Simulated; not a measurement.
# SrPH3, a composed functional: a self-consistent calculation at fixed positions

Program: an electronic-structure code (development build), plane waves with its own PAW datasets. The cell is a known structure type with other elements put in, then strained and with its atoms displaced. It was generated, and needn't be a real material.

## Input

Lengths are in Å, energies in eV and positions fractional. Keys for the starting density, mixing and convergence are left out.

```yaml
crystal:
  lattice:
    - [3.771145, -0.047294, 0.003488]
    - [-0.047294, 3.630377, 0.016341]
    - [0.003488, 0.016341, 3.763485]
  atoms:
    - { symbol: Sr, position: [0.019086, 0.001125, 0.005729] }
    - { symbol: P, position: [0.494008, 0.459802, 0.486757] }
    - { symbol: H, position: [0.01164, 0.511144, 0.486476] }
    - { symbol: H, position: [0.508117, 0.022505, 0.508531] }
    - { symbol: H, position: [0.484876, 0.486699, 0.996602] }
kpoints:
  mp_grid: { grid: [5, 5, 5], shift: [0.5, 0.5, 0.0] }
magnetization:
  spin_polarized: false
scf:
  occupations: { method: fermi_dirac }
  lower_state_search: "off"
hamiltonian:
  pseudopotentials: { kind: paw }
  xc: { exchange: { rpw86: 0.27, b88: 0.73 }, correlation: lda }
basis:
  ecutwfc: 420
```

## Result

- Free energy: -4432.0586 eV per cell, -886.4117 eV per atom (its zero depends on the PAW datasets)
- Energy extrapolated to zero smearing: -4432.0369 eV per cell
- Valence electrons: 18
- k-points at the start of the run: 63
- Spin: not polarised

Electrons near each atom are the smooth valence density's integral over a sphere (radii in Å: Sr 1.40, P 1.39, H 0.66). The spheres may overlap, only waves up to 11 Å⁻¹ are summed, and the values aren't ionic charges.

| Atom | Electrons |
|---|---|
| Sr 1 | 8.16 |
| P 2 | 4.88 |
| H 3 | 0.69 |
| H 4 | 0.72 |
| H 5 | 0.67 |

Long-wave Fourier components of the smooth valence density, as its integral over the cell times exp(-iG·r), in electrons:

| h k l | d, Å | Re | Im |
|---|---|---|---|
| 1 0 0 | 3.770 | 2.34 | -0.91 |
| 0 0 1 | 3.763 | 2.32 | -0.45 |
| 0 1 0 | 3.629 | 2.31 | -0.79 |
| 1 0 1 | 2.666 | 4.65 | -0.63 |
| 1 0 -1 | 2.661 | 4.68 | -0.34 |
| 1 -1 0 | 2.649 | 4.62 | -0.76 |
| 0 1 1 | 2.624 | 4.54 | 0.30 |
| 0 1 -1 | 2.601 | 4.50 | 0.21 |
| 1 1 0 | 2.582 | 4.32 | 0.16 |
| 1 -1 -1 | 2.171 | 3.82 | -0.04 |
| 1 -1 1 | 2.161 | 3.76 | -0.26 |
| 1 1 1 | 2.137 | 3.73 | -0.64 |
| 1 1 -1 | 2.121 | 3.70 | -0.42 |
| 2 0 0 | 1.885 | 3.34 | -0.46 |

This state isn't known to be the ground state.
